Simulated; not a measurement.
# Co5Yb, PBE: a self-consistent calculation at fixed positions

Program: an electronic-structure code (development build), plane waves with its own PAW datasets. The cell is a known structure type with other elements put in, then strained and with its atoms displaced. It was generated, and needn't be a real material.

## Input

Lengths are in Å, energies in eV and positions fractional. Keys for the starting density, mixing and convergence are left out.

```yaml
crystal:
  lattice:
    - [4.78986, -0.067122, -0.008574]
    - [-2.453059, 4.197805, 0.025589]
    - [-0.006777, 0.019442, 3.809547]
  atoms:
    - { symbol: Co, position: [0.35672, 0.683158, 0.010222] }
    - { symbol: Co, position: [0.665914, 0.295933, 0.000505] }
    - { symbol: Co, position: [0.479591, 0.942523, 0.470927] }
    - { symbol: Co, position: [0.418871, 0.488182, 0.451025] }
    - { symbol: Co, position: [0.985951, 0.502721, 0.421473] }
    - { symbol: Yb, position: [0.978125, 0.96273, 0.086878] }
kpoints:
  mp_grid: { grid: [5, 4, 5], shift: [0.0, 0.0, 0.0] }
magnetization:
  spin_polarized: false
scf:
  occupations: { method: fermi_dirac }
  lower_state_search: "off"
hamiltonian:
  pseudopotentials: { kind: paw }
  xc: pbe
basis:
  ecutwfc: 420
```

## Result

- Free energy: -39422.4897 eV per cell, -6570.4149 eV per atom (its zero depends on the PAW datasets)
- Energy extrapolated to zero smearing: -39422.2409 eV per cell
- Valence electrons: 109
- k-points at the start of the run: 51
- Spin: not polarised

Electrons near each atom are the smooth valence density's integral over a sphere (radii in Å: Co 1.39, Yb 1.40). The spheres may overlap, only waves up to 11 Å⁻¹ are summed, and the values aren't ionic charges.

| Atom | Electrons |
|---|---|
| Co 1 | 17.80 |
| Co 2 | 17.12 |
| Co 3 | 17.65 |
| Co 4 | 17.67 |
| Co 5 | 17.60 |
| Yb 6 | 22.31 |

Long-wave Fourier components of the smooth valence density, as the integral over the cell of the density times exp(-iG·r), in electrons:

| h k l | d, Å | Re | Im |
|---|---|---|---|
| 1 -1 0 | 4.202 | -12.6 | 8.33 |
| 0 1 0 | 4.163 | -6.50 | 8.11 |
| 1 0 0 | 4.102 | -9.60 | -3.80 |
| 0 0 1 | 3.809 | 4.48 | -24.1 |
| 1 -1 -1 | 2.834 | 9.96 | -2.77 |
| 0 1 1 | 2.825 | 19.0 | -1.28 |
| 1 -1 1 | 2.811 | 12.6 | -9.14 |
| 0 1 -1 | 2.796 | 12.5 | -0.80 |
| 1 0 1 | 2.794 | 9.86 | 1.20 |
| 1 0 -1 | 2.788 | 11.9 | 16.9 |
| 1 -2 0 | 2.431 | 25.8 | -5.30 |
| 2 -1 0 | 2.394 | 29.1 | -16.2 |
| 1 1 0 | 2.373 | 22.6 | 4.97 |
| 2 -2 0 | 2.101 | 30.8 | 4.65 |

This state isn't known to be the ground state. Spin polarisation was switched off, and a magnetic state may lie much lower.
